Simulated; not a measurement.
# AuN3O6, PBE: a self-consistent calculation at fixed positions

Program: an electronic-structure code (development build), plane waves with its own PAW datasets. The cell is a crystal's, with a point defect. It was generated, and needn't be a real material.

## Input

Lengths are in Å, energies in eV and positions fractional. Keys for the starting density, mixing and convergence are left out.

```yaml
crystal:
  lattice:
    - [3.009037, -0.027162, 0.025517]
    - [-0.113587, 4.565259, -0.001202]
    - [-1.239404, -0.093584, 5.589763]
  atoms:
    - { symbol: Au, position: [0.007281, 0.000473, 0.998262] }
    - { symbol: "N", position: [0.373614, 0.460779, 0.224659] }
    - { symbol: O, position: [0.629839, 0.524182, 0.778653] }
    - { symbol: O, position: [0.188105, 0.288743, 0.89901] }
    - { symbol: "N", position: [0.848562, 0.706026, 0.106395] }
    - { symbol: O, position: [0.477729, 0.732614, 0.475115] }
    - { symbol: O, position: [0.51521, 0.263524, 0.510677] }
    - { symbol: O, position: [0.114822, 0.789294, 0.783192] }
    - { symbol: O, position: [0.882287, 0.208896, 0.204525] }
    - { symbol: "N", position: [0.009654, 0.016457, 0.505507] }
kpoints:
  mp_grid: { grid: [6, 4, 3], shift: [0.5, 0.5, 0.5] }
magnetization:
  spin_polarized: false
scf:
  occupations: { method: fermi_dirac }
  lower_state_search: "off"
hamiltonian:
  pseudopotentials: { kind: paw }
  xc: pbe
basis:
  ecutwfc: 420
```

## Result

- Free energy: -17658.7102 eV per cell, -1765.8710 eV per atom (its zero depends on the PAW datasets)
- Energy extrapolated to zero smearing: -17658.6384 eV per cell
- Valence electrons: 70
- k-points at the start of the run: 36
- Spin: not polarised

Electrons near each atom are the smooth valence density's integral over a sphere (radii in Å: Au 1.40, N 1.02, O 0.95). The spheres may overlap, only waves up to 11 Å⁻¹ are summed, and the values aren't ionic charges.

| Atom | Electrons |
|---|---|
| Au 1 | 22.12 |
| N 2 | 4.36 |
| O 3 | 5.27 |
| O 4 | 6.12 |
| N 5 | 5.35 |
| O 6 | 5.34 |
| O 7 | 5.38 |
| O 8 | 5.90 |
| O 9 | 6.02 |
| N 10 | 4.28 |

Long-wave Fourier components of the smooth valence density, as its integral over the cell times exp(-iG·r), in electrons:

| h k l | d, Å | Re | Im |
|---|---|---|---|
| 0 0 1 | 5.600 | 13.1 | 1.50 |
| 0 1 0 | 4.563 | 9.08 | -1.69 |
| 0 1 -1 | 3.570 | 12.3 | 0.02 |
| 0 1 1 | 3.506 | 3.43 | -1.88 |
| 1 0 0 | 2.941 | 10.8 | -1.29 |
| 1 0 -1 | 2.861 | 15.2 | -0.66 |
| 0 0 2 | 2.800 | 9.74 | 1.58 |
| 1 -1 0 | 2.515 | 18.5 | -1.11 |
| 1 -1 -1 | 2.454 | 2.74 | -1.88 |
| 1 1 0 | 2.432 | 16.5 | -1.10 |
| 0 1 -2 | 2.407 | 13.9 | -0.26 |
| 1 0 1 | 2.406 | 20.4 | -0.99 |
| 1 1 -1 | 2.396 | 1.15 | -0.35 |
| 0 1 2 | 2.367 | 14.7 | -1.78 |

This state isn't known to be the ground state.
